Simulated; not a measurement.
# Pd3Ti3Ge2, a composed functional: a self-consistent calculation at fixed positions

Program: an electronic-structure code (development build), plane waves with its own PAW datasets. The cell is a crystal's, with a point defect. It was generated, and needn't be a real material.

## Input

Lengths are in Å, energies in eV and positions fractional. Keys for the starting density, mixing and convergence are left out.

```yaml
crystal:
  lattice:
    - [6.793639, -0.065669, -0.053001]
    - [-3.453691, 5.807639, 0.024356]
    - [-0.029698, -0.001388, 3.808421]
  atoms:
    - { symbol: Pd, position: [0.254952, 0.974234, 0.506406] }
    - { symbol: Pd, position: [0.725217, 0.752071, 0.497097] }
    - { symbol: Pd, position: [0.98951, 0.249901, 0.488785] }
    - { symbol: Ti, position: [0.575491, 0.988184, 0.001455] }
    - { symbol: Ti, position: [0.413059, 0.437948, 0.013563] }
    - { symbol: Ti, position: [0.005481, 0.612692, 0.004094] }
    - { symbol: Ge, position: [0.676265, 0.358335, 0.485563] }
    - { symbol: Ge, position: [0.97539, 0.000838, 0.022444] }
kpoints:
  mp_grid: { grid: [3, 3, 5], shift: [0.5, 0.0, 0.5] }
magnetization:
  spin_polarized: false
scf:
  occupations: { method: gaussian, width: 0.0924 }
  lower_state_search: "off"
hamiltonian:
  pseudopotentials: { kind: paw }
  xc: { exchange: rpbe, correlation: pbe }
basis:
  ecutwfc: 420
```

## Result

- Free energy: -37057.4865 eV per cell, -4632.1858 eV per atom (its zero depends on the PAW datasets)
- Energy extrapolated to zero smearing: -37057.4587 eV per cell
- Valence electrons: 118
- k-points at the start of the run: 23
- Spin: not polarised

Electrons near each atom are the smooth valence density's integral over a sphere (radii in Å: Pd 1.40, Ti 1.40, Ge 1.40). The spheres may overlap, only waves up to 11 Å⁻¹ are summed, and the values aren't ionic charges.

| Atom | Electrons |
|---|---|
| Pd 1 | 17.23 |
| Pd 2 | 17.44 |
| Pd 3 | 17.36 |
| Ti 4 | 10.54 |
| Ti 5 | 10.51 |
| Ti 6 | 10.58 |
| Ge 7 | 13.16 |
| Ge 8 | 13.28 |

Long-wave Fourier components of the smooth valence density, as its integral over the cell times exp(-iG·r), in electrons:

| h k l | d, Å | Re | Im |
|---|---|---|---|
| 1 -1 0 | 5.905 | 12.1 | -5.86 |
| 1 0 0 | 5.805 | 12.0 | 12.9 |
| 0 1 0 | 5.774 | 13.4 | -3.59 |
| 0 0 1 | 3.808 | -15.4 | -4.24 |
| 2 -1 0 | 3.396 | -6.24 | 14.6 |
| 1 -2 0 | 3.377 | -7.19 | -6.73 |
| 1 1 0 | 3.321 | 1.91 | -12.9 |
| 1 -1 -1 | 3.220 | -0.67 | 10.5 |
| 1 0 -1 | 3.204 | -2.73 | -7.28 |
| 1 -1 1 | 3.181 | 0.95 | 7.00 |
| 0 1 -1 | 3.180 | 0.43 | 7.91 |
| 0 1 1 | 3.178 | -2.68 | 8.58 |
| 1 0 1 | 3.164 | 0.31 | -10.0 |
| 2 -2 0 | 2.953 | 3.03 | 19.7 |

This state isn't known to be the ground state.
